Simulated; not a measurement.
# KSi3Se7, a composed functional: a self-consistent calculation at fixed positions

Program: an electronic-structure code (development build), plane waves with its own PAW datasets. The cell is a known structure type with other elements put in, at an estimated volume, with no exact symmetry. It was generated, and needn't be a real material.

## Input

Lengths are in Å, energies in eV and positions fractional. Keys for the starting density, mixing and convergence are left out.

```yaml
crystal:
  lattice:
    - [-0.12191739, 5.27417668, 0.03961668]
    - [5.61061322, -2.7353312, 4.23774225]
    - [5.79654905, 2.47382965, -4.64009961]
  atoms:
    - { symbol: K, position: [0.991676, 0.995423, 0.99773] }
    - { symbol: Si, position: [0.394948, 0.626079, 0.845926] }
    - { symbol: Si, position: [0.380879, 0.130495, 0.390465] }
    - { symbol: Si, position: [0.094441, 0.593716, 0.412216] }
    - { symbol: Se, position: [0.705178, 0.804704, 0.389406] }
    - { symbol: Se, position: [0.701533, 0.604191, 0.200122] }
    - { symbol: Se, position: [0.038572, 0.271984, 0.191134] }
    - { symbol: Se, position: [0.050476, 0.814241, 0.723845] }
    - { symbol: Se, position: [0.486373, 0.293051, 0.719185] }
    - { symbol: Se, position: [0.080718, 0.290216, 0.710581] }
    - { symbol: Se, position: [0.434181, 0.940229, 0.058592] }
kpoints:
  mp_grid: { grid: [4, 3, 3], shift: [0.0, 0.5, 0.0] }
magnetization:
  spin_polarized: false
scf:
  occupations: { method: fermi_dirac }
  lower_state_search: "off"
hamiltonian:
  pseudopotentials: { kind: paw }
  xc: { exchange: rpbe, correlation: pbe }
basis:
  ecutwfc: 420
```

## Result

- Free energy: -41777.8766 eV per cell, -3797.9888 eV per atom (its zero depends on the PAW datasets)
- Energy extrapolated to zero smearing: -41777.7467 eV per cell
- Valence electrons: 133
- k-points at the start of the run: 19
- Spin: not polarised

Electrons near each atom are the smooth valence density's integral over a sphere (radii in Å: K 1.40, Si 1.40, Se 1.40). The spheres may overlap, only waves up to 11 Å⁻¹ are summed, and the values aren't ionic charges.

| Atom | Electrons |
|---|---|
| K 1 | 8.32 |
| Si 2 | 2.57 |
| Si 3 | 2.55 |
| Si 4 | 2.59 |
| Se 5 | 15.01 |
| Se 6 | 14.99 |
| Se 7 | 14.76 |
| Se 8 | 14.81 |
| Se 9 | 15.13 |
| Se 10 | 15.14 |
| Se 11 | 14.86 |

Long-wave Fourier components of the smooth valence density, as its integral over the cell times exp(-iG·r), in electrons:

| h k l | d, Å | Re | Im |
|---|---|---|---|
| 0 0 1 | 7.258 | 8.21 | -0.15 |
| 0 1 0 | 6.786 | 8.43 | 0.59 |
| 0 1 1 | 5.689 | 29.3 | -0.79 |
| 1 -1 0 | 4.867 | 24.1 | 0.18 |
| 1 0 1 | 4.701 | 24.5 | 0.21 |
| 1 0 0 | 4.559 | 9.42 | 1.42 |
| 1 -1 1 | 4.510 | 9.62 | -2.91 |
| 0 1 -1 | 4.450 | -5.09 | -4.16 |
| 1 -1 -1 | 3.695 | -28.5 | 3.17 |
| 0 0 2 | 3.629 | -34.4 | -21.4 |
| 0 1 2 | 3.579 | 6.23 | 21.9 |
| 1 -2 0 | 3.541 | -29.3 | -3.64 |
| 1 0 2 | 3.528 | -28.5 | -5.54 |
| 1 1 1 | 3.435 | -27.7 | 4.56 |

This state isn't known to be the ground state.
